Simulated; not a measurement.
# O4K2F2S2, r2SCAN: a self-consistent calculation at fixed positions

Program: an electronic-structure code (development build), plane waves with its own PAW datasets. The cell is strained, with displaced atoms. It was generated, and needn't be a real material.

## Input

Lengths are in Å, energies in eV and positions fractional. Keys for the starting density, mixing and convergence are left out.

```yaml
crystal:
  lattice:
    - [6.598678, 0.074497, -0.022814]
    - [0.060597, 5.490947, 0.045062]
    - [-1.359022, 0.020125, 4.389816]
  atoms:
    - { symbol: O, position: [0.674028, 0.015613, 0.324243] }
    - { symbol: O, position: [0.316188, 0.53625, 0.65381] }
    - { symbol: O, position: [0.314333, 0.977742, 0.668203] }
    - { symbol: O, position: [0.691287, 0.459324, 0.290948] }
    - { symbol: K, position: [0.274947, 0.25536, 0.132733] }
    - { symbol: K, position: [0.719133, 0.740074, 0.868241] }
    - { symbol: F, position: [0.87608, 0.279018, 0.764362] }
    - { symbol: F, position: [0.101119, 0.733571, 0.256067] }
    - { symbol: S, position: [0.816039, 0.251137, 0.377598] }
    - { symbol: S, position: [0.158389, 0.748662, 0.558794] }
kpoints:
  mp_grid: { grid: [3, 4, 4], shift: [0.0, 0.5, 0.0] }
magnetization:
  spin_polarized: false
scf:
  occupations: { method: fermi_dirac }
  lower_state_search: "off"
hamiltonian:
  pseudopotentials: { kind: paw }
  xc: r2scan
basis:
  ecutwfc: 500
```

## Result

- Free energy: -8789.6437 eV per cell, -878.9644 eV per atom (its zero depends on the PAW datasets)
- Energy extrapolated to zero smearing: -8789.6437 eV per cell
- Valence electrons: 68
- k-points at the start of the run: 24
- Spin: not polarised

Electrons near each atom are the smooth valence density's integral over a sphere (radii in Å: O 0.95, K 1.40, F 0.96, S 1.32). The spheres may overlap, only waves up to 11 Å⁻¹ are summed, and the values aren't ionic charges.

| Atom | Electrons |
|---|---|
| O 1 | 5.78 |
| O 2 | 5.90 |
| O 3 | 5.75 |
| O 4 | 6.09 |
| K 5 | 7.85 |
| K 6 | 7.87 |
| F 7 | 6.78 |
| F 8 | 7.12 |
| S 9 | 8.05 |
| S 10 | 9.30 |

Long-wave Fourier components of the smooth valence density, as its integral over the cell times exp(-iG·r), in electrons:

| h k l | d, Å | Re | Im |
|---|---|---|---|
| 1 0 0 | 6.295 | 2.53 | 0.92 |
| 0 1 0 | 5.489 | -2.26 | 0.03 |
| 0 0 1 | 4.385 | -6.48 | -1.86 |
| 1 0 -1 | 4.242 | -3.83 | 3.30 |
| 1 1 0 | 4.192 | 2.98 | -0.04 |
| 1 -1 0 | 4.085 | -6.46 | -1.45 |
| 0 1 1 | 3.454 | -4.48 | -1.88 |
| 0 1 -1 | 3.399 | 2.17 | -1.70 |
| 1 1 -1 | 3.360 | -22.9 | -2.15 |
| 1 -1 -1 | 3.354 | 21.0 | -0.49 |
| 1 0 1 | 3.179 | 2.91 | 2.06 |
| 2 0 0 | 3.148 | -23.1 | -0.50 |
| 2 0 -1 | 3.021 | 18.2 | 0.43 |
| 1 1 1 | 2.782 | 0.42 | -2.24 |

This state isn't known to be the ground state.
